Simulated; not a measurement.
# La4CuLiO8, r2SCAN: a self-consistent calculation at fixed positions

Program: an electronic-structure code (development build), plane waves with its own PAW datasets. The cell is strained, with displaced atoms. It was generated, and needn't be a real material.

## Input

Lengths are in Å, energies in eV and positions fractional. Keys for the starting density, mixing and convergence are left out.

```yaml
crystal:
  lattice:
    - [-5.265686, -0.035808, 0.0804]
    - [-0.035803, -5.207992, 0.030283]
    - [-0.082787, 2.566066, 6.60267]
  atoms:
    - { symbol: La, position: [0.041016, 0.321205, 0.741085] }
    - { symbol: La, position: [0.996353, 0.602174, 0.266042] }
    - { symbol: La, position: [0.507292, 0.863195, 0.735305] }
    - { symbol: La, position: [0.460567, 0.140464, 0.287461] }
    - { symbol: Cu, position: [0.994267, 0.982735, 0.002717] }
    - { symbol: Li, position: [0.493734, 0.474473, 0.012013] }
    - { symbol: O, position: [0.745039, 0.763069, 0.985941] }
    - { symbol: O, position: [0.23321, 0.218231, 0.00646] }
    - { symbol: O, position: [0.747261, 0.233527, 0.029942] }
    - { symbol: O, position: [0.224447, 0.779421, 0.009614] }
    - { symbol: O, position: [0.99338, 0.175991, 0.384278] }
    - { symbol: O, position: [0.004593, 0.851343, 0.689956] }
    - { symbol: O, position: [0.476332, 0.753647, 0.410155] }
    - { symbol: O, position: [0.508967, 0.318431, 0.62295] }
kpoints:
  mp_grid: { grid: [4, 4, 3], shift: [0.0, 0.0, 0.0] }
magnetization:
  spin_polarized: false
scf:
  occupations: { method: fermi_dirac, width: 0.0376 }
  lower_state_search: "off"
hamiltonian:
  pseudopotentials: { kind: paw }
  xc: r2scan
basis:
  ecutwfc: 500
```

## Result

- Free energy: -36461.9372 eV per cell, -2604.4241 eV per atom (its zero depends on the PAW datasets)
- Energy extrapolated to zero smearing: -36461.9372 eV per cell
- Valence electrons: 114
- k-points at the start of the run: 26
- Spin: not polarised

Electrons near each atom are the smooth valence density's integral over a sphere (radii in Å: La 1.40, Cu 1.40, Li 1.40, O 0.95). The spheres may overlap, only waves up to 11 Å⁻¹ are summed, and the values aren't ionic charges.

| Atom | Electrons |
|---|---|
| La 1 | 8.28 |
| La 2 | 8.15 |
| La 3 | 8.34 |
| La 4 | 8.30 |
| Cu 5 | 21.45 |
| Li 6 | 3.75 |
| O 7 | 5.78 |
| O 8 | 5.87 |
| O 9 | 5.81 |
| O 10 | 5.91 |
| O 11 | 5.66 |
| O 12 | 5.71 |
| O 13 | 5.70 |
| O 14 | 5.68 |

Long-wave Fourier components of the smooth valence density, as the integral over the cell of the density times exp(-iG·r), in electrons:

| h k l | d, Å | Re | Im |
|---|---|---|---|
| 0 0 1 | 6.615 | 23.5 | 1.14 |
| 1 0 0 | 5.263 | 15.8 | -3.04 |
| 0 1 0 | 4.864 | 21.6 | -0.83 |
| 0 1 -1 | 4.827 | 17.6 | 1.07 |
| 1 0 1 | 4.181 | 18.0 | 1.15 |
| 1 0 -1 | 4.059 | 18.6 | 1.39 |
| 1 1 0 | 3.615 | 10.5 | -0.86 |
| 1 1 -1 | 3.560 | 12.6 | 2.23 |
| 1 -1 1 | 3.555 | 11.5 | 1.59 |
| 1 -1 0 | 3.531 | 13.0 | -0.52 |
| 0 1 1 | 3.384 | 11.6 | 4.11 |
| 0 1 -2 | 3.347 | 16.7 | -0.70 |
| 0 0 2 | 3.308 | 16.9 | -0.08 |
| 1 1 1 | 2.889 | 11.6 | 5.44 |

This state isn't known to be the ground state.
